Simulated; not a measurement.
# Sb2Cr2Nd, PBE: a self-consistent calculation at fixed positions

Program: an electronic-structure code (development build), plane waves with its own PAW datasets. The cell is a known structure type with other elements put in, at an estimated volume. It was generated, and needn't be a real material.

## Input

Lengths are in Å, energies in eV and positions fractional. Keys for the starting density, mixing and convergence are left out.

```yaml
crystal:
  lattice:
    - [2.25847367, 3.9117894, 0.0]
    - [-2.25847367, 3.9117894, 0.0]
    - [0.0, 0.0, 7.228809]
  atoms:
    - { symbol: Sb, position: [0.3333, 0.3334, 0.26545] }
    - { symbol: Sb, position: [0.6667, 0.6666, 0.73455] }
    - { symbol: Cr, position: [0.3333, 0.3334, 0.6423], spin: 3, spin_axis: [0.6912, -0.60308, 0.39816] }
    - { symbol: Cr, position: [0.6667, 0.6666, 0.3577], spin: 3, spin_axis: [-0.86657, 0.47887, -0.14053] }
    - { symbol: Nd, position: [0.0, 0.0, 0.0], spin: 3, spin_axis: [-0.16755, 0.79785, -0.57911] }
kpoints:
  mp_grid: { grid: [5, 5, 3], shift: [0.0, 0.0, 0.0] }
magnetization:
  noncollinear: true
  spin_orbit: false
scf:
  occupations: { method: fermi_dirac }
hamiltonian:
  pseudopotentials: { kind: paw }
  xc: pbe
basis:
  ecutwfc: 420
```

## Result

- Free energy: -27056.2900 eV per cell, -5411.2580 eV per atom (its zero depends on the PAW datasets)
- Energy extrapolated to zero smearing: -27056.1799 eV per cell
- Valence electrons: 72
- k-points at the start of the run: 45
- Spin: spinor wavefunctions
- Total spin moment of the cell: about (2.7, 4.5, -4.3) μB

Electrons near each atom are the smooth valence density's integral over a sphere (radii in Å: Sb 1.40, Cr 1.40, Nd 1.40). The spheres may overlap, only waves up to 11 Å⁻¹ are summed, and the values aren't ionic charges. The spin moments are the program's own, under a smooth weight round each atom that overlaps its neighbours', so an atom can show some of a neighbour's spin and they needn't add up to the total.

| Atom | Electrons | Spin moment (x, y, z), μB |
|---|---|---|
| Sb 1 | 13.36 | 0.00, -0.03, 0.03 |
| Sb 2 | 13.36 | -0.03, -0.02, 0.02 |
| Cr 3 | 13.10 | 3.07, -0.33, -0.56 |
| Cr 4 | 13.10 | -1.96, 2.14, -1.18 |
| Nd 5 | 11.53 | 1.24, 2.08, -1.99 |

Long-wave Fourier components of the smooth valence density, as its integral over the cell times exp(-iG·r), in electrons:

| h k l | d, Å | Re | Im |
|---|---|---|---|
| 0 0 1 | 7.229 | -6.83 | 0.00 |
| 0 1 0 | 3.912 | -13.0 | 0.00 |
| 1 0 0 | 3.912 | -13.0 | 0.00 |
| 1 1 0 | 3.912 | -13.0 | 0.00 |
| 0 0 2 | 3.614 | -16.5 | 0.00 |
| 0 1 1 | 3.440 | 11.6 | 0.00 |
| 0 1 -1 | 3.440 | 18.3 | 0.00 |
| 1 0 1 | 3.440 | 11.6 | 0.00 |
| 1 0 -1 | 3.440 | 18.3 | 0.00 |
| 1 1 1 | 3.440 | 18.3 | 0.00 |
| 1 1 -1 | 3.440 | 11.6 | 0.00 |
| 0 1 2 | 2.655 | 3.43 | 0.00 |
| 0 1 -2 | 2.655 | 27.2 | 0.00 |
| 1 0 2 | 2.655 | 3.41 | 0.00 |

This state isn't known to be the ground state. An open f shell has many self-consistent states, and a run often ends in a higher one.
